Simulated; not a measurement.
# I6Cs2Te, PBE: a self-consistent calculation at fixed positions

Program: an electronic-structure code (development build), plane waves with its own PAW datasets. The cell is strained, with displaced atoms. It was generated, and needn't be a real material.

## Input

Lengths are in Å, energies in eV and positions fractional. Keys for the starting density, mixing and convergence are left out.

```yaml
crystal:
  lattice:
    - [-0.012769, 5.87748, 5.752533]
    - [5.72578, 0.017588, 5.722177]
    - [5.879988, 6.001331, -0.13662]
  atoms:
    - { symbol: I, position: [0.76701, 0.274589, 0.236155] }
    - { symbol: I, position: [0.264344, 0.727751, 0.277494] }
    - { symbol: I, position: [0.284728, 0.701923, 0.75197] }
    - { symbol: I, position: [0.749876, 0.252021, 0.698784] }
    - { symbol: I, position: [0.27022, 0.217241, 0.768069] }
    - { symbol: I, position: [0.712702, 0.770009, 0.250039] }
    - { symbol: Cs, position: [0.276655, 0.242305, 0.301033] }
    - { symbol: Cs, position: [0.800547, 0.735454, 0.71549] }
    - { symbol: Te, position: [0.953087, 0.038606, 0.015112] }
kpoints:
  mp_grid: { grid: [3, 3, 3], shift: [0.0, 0.5, 0.0] }
magnetization:
  spin_polarized: false
scf:
  occupations: { method: fermi_dirac }
  lower_state_search: "off"
hamiltonian:
  pseudopotentials: { kind: paw }
  xc: pbe
basis:
  ecutwfc: 420
```

## Result

- Free energy: -63405.1907 eV per cell, -7045.0212 eV per atom (its zero depends on the PAW datasets)
- Energy extrapolated to zero smearing: -63405.1652 eV per cell
- Valence electrons: 136
- k-points at the start of the run: 14
- Spin: not polarised

Electrons near each atom are the smooth valence density's integral over a sphere (radii in Å: I 1.40, Cs 1.40, Te 1.40). The spheres may overlap, only waves up to 11 Å⁻¹ are summed, and the values aren't ionic charges.

| Atom | Electrons |
|---|---|
| I 1 | 15.09 |
| I 2 | 15.04 |
| I 3 | 15.05 |
| I 4 | 15.03 |
| I 5 | 15.07 |
| I 6 | 15.06 |
| Cs 7 | 6.68 |
| Cs 8 | 6.68 |
| Te 9 | 13.83 |

Long-wave Fourier components of the smooth valence density, as the integral over the cell of the density times exp(-iG·r), in electrons:

| h k l | d, Å | Re | Im |
|---|---|---|---|
| 0 0 1 | 6.912 | 6.06 | -1.58 |
| 1 0 0 | 6.722 | 5.89 | 3.54 |
| 1 1 1 | 6.699 | 4.51 | -1.61 |
| 0 1 0 | 6.672 | 9.10 | -3.55 |
| 1 0 1 | 5.929 | 30.2 | 1.80 |
| 0 1 1 | 5.806 | 29.2 | -4.38 |
| 1 1 0 | 5.803 | 29.4 | -1.77 |
| 1 1 2 | 4.198 | -2.96 | -7.99 |
| 0 1 -1 | 4.184 | -3.64 | -1.76 |
| 1 0 -1 | 4.164 | -5.64 | 1.98 |
| 2 1 1 | 4.111 | -4.68 | -10.1 |
| 1 -1 0 | 4.100 | -5.88 | 11.7 |
| 1 2 1 | 4.047 | -3.98 | -3.21 |
| 1 0 2 | 3.612 | 36.3 | 0.42 |

This state isn't known to be the ground state.
